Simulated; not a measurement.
# PbF6Mn, PBE: a self-consistent calculation at fixed positions

Program: an electronic-structure code (development build), plane waves with its own PAW datasets. The cell is a known structure type with other elements put in, then strained and with its atoms displaced. It was generated, and needn't be a real material.

## Input

Lengths are in Å, energies in eV and positions fractional. Keys for the starting density, mixing and convergence are left out.

```yaml
crystal:
  lattice:
    - [2.604905, 4.461674, -0.024453]
    - [-2.65133, 4.488478, -0.025463]
    - [0.016389, -3.009471, 4.868377]
  atoms:
    - { symbol: Pb, position: [0.490022, 0.501386, 0.506115] }
    - { symbol: F, position: [0.240228, 0.613107, 0.763629] }
    - { symbol: F, position: [0.902116, 0.250908, 0.757857] }
    - { symbol: F, position: [0.612469, 0.90906, 0.782289] }
    - { symbol: F, position: [0.763533, 0.385574, 0.235076] }
    - { symbol: F, position: [0.098772, 0.758042, 0.23955] }
    - { symbol: F, position: [0.405193, 0.104697, 0.243312] }
    - { symbol: Mn, position: [0.00614, 0.984555, 0.020614] }
kpoints:
  mp_grid: { grid: [4, 4, 4], shift: [0.0, 0.0, 0.5] }
magnetization:
  spin_polarized: false
scf:
  occupations: { method: cold, width: 0.1247 }
  lower_state_search: "off"
hamiltonian:
  pseudopotentials: { kind: paw }
  xc: pbe
basis:
  ecutwfc: 420
```

## Result

- Free energy: -20653.3321 eV per cell, -2581.6665 eV per atom (its zero depends on the PAW datasets)
- Energy extrapolated to zero smearing: -20653.3199 eV per cell
- Valence electrons: 71
- k-points at the start of the run: 32
- Spin: not polarised

Electrons near each atom are the smooth valence density's integral over a sphere (radii in Å: Pb 1.40, F 0.96, Mn 1.40). The spheres may overlap, only waves up to 11 Å⁻¹ are summed, and the values aren't ionic charges.

| Atom | Electrons |
|---|---|
| Pb 1 | 12.14 |
| F 2 | 6.69 |
| F 3 | 6.67 |
| F 4 | 6.67 |
| F 5 | 6.66 |
| F 6 | 6.71 |
| F 7 | 6.70 |
| Mn 8 | 14.64 |

Long-wave Fourier components of the smooth valence density, as its integral over the cell times exp(-iG·r), in electrons:

| h k l | d, Å | Re | Im |
|---|---|---|---|
| 0 0 1 | 4.851 | 5.49 | -1.28 |
| 0 1 0 | 4.338 | 3.24 | 0.71 |
| 1 0 0 | 4.303 | 3.46 | -0.51 |
| 1 1 -1 | 4.290 | 2.10 | 1.61 |
| 0 1 -1 | 3.870 | 23.4 | 3.59 |
| 1 0 -1 | 3.844 | 22.1 | 2.18 |
| 1 1 0 | 3.793 | 22.8 | 2.02 |
| 1 1 -2 | 2.838 | 14.7 | 5.08 |
| 0 1 1 | 2.834 | 14.8 | -0.33 |
| 1 0 1 | 2.825 | 14.3 | -0.58 |
| 1 -1 0 | 2.628 | -0.01 | -0.78 |
| 1 2 -1 | 2.606 | -0.63 | 4.04 |
| 2 1 -1 | 2.583 | 3.10 | 2.98 |
| 0 1 -2 | 2.459 | 3.17 | 2.07 |

This state isn't known to be the ground state.
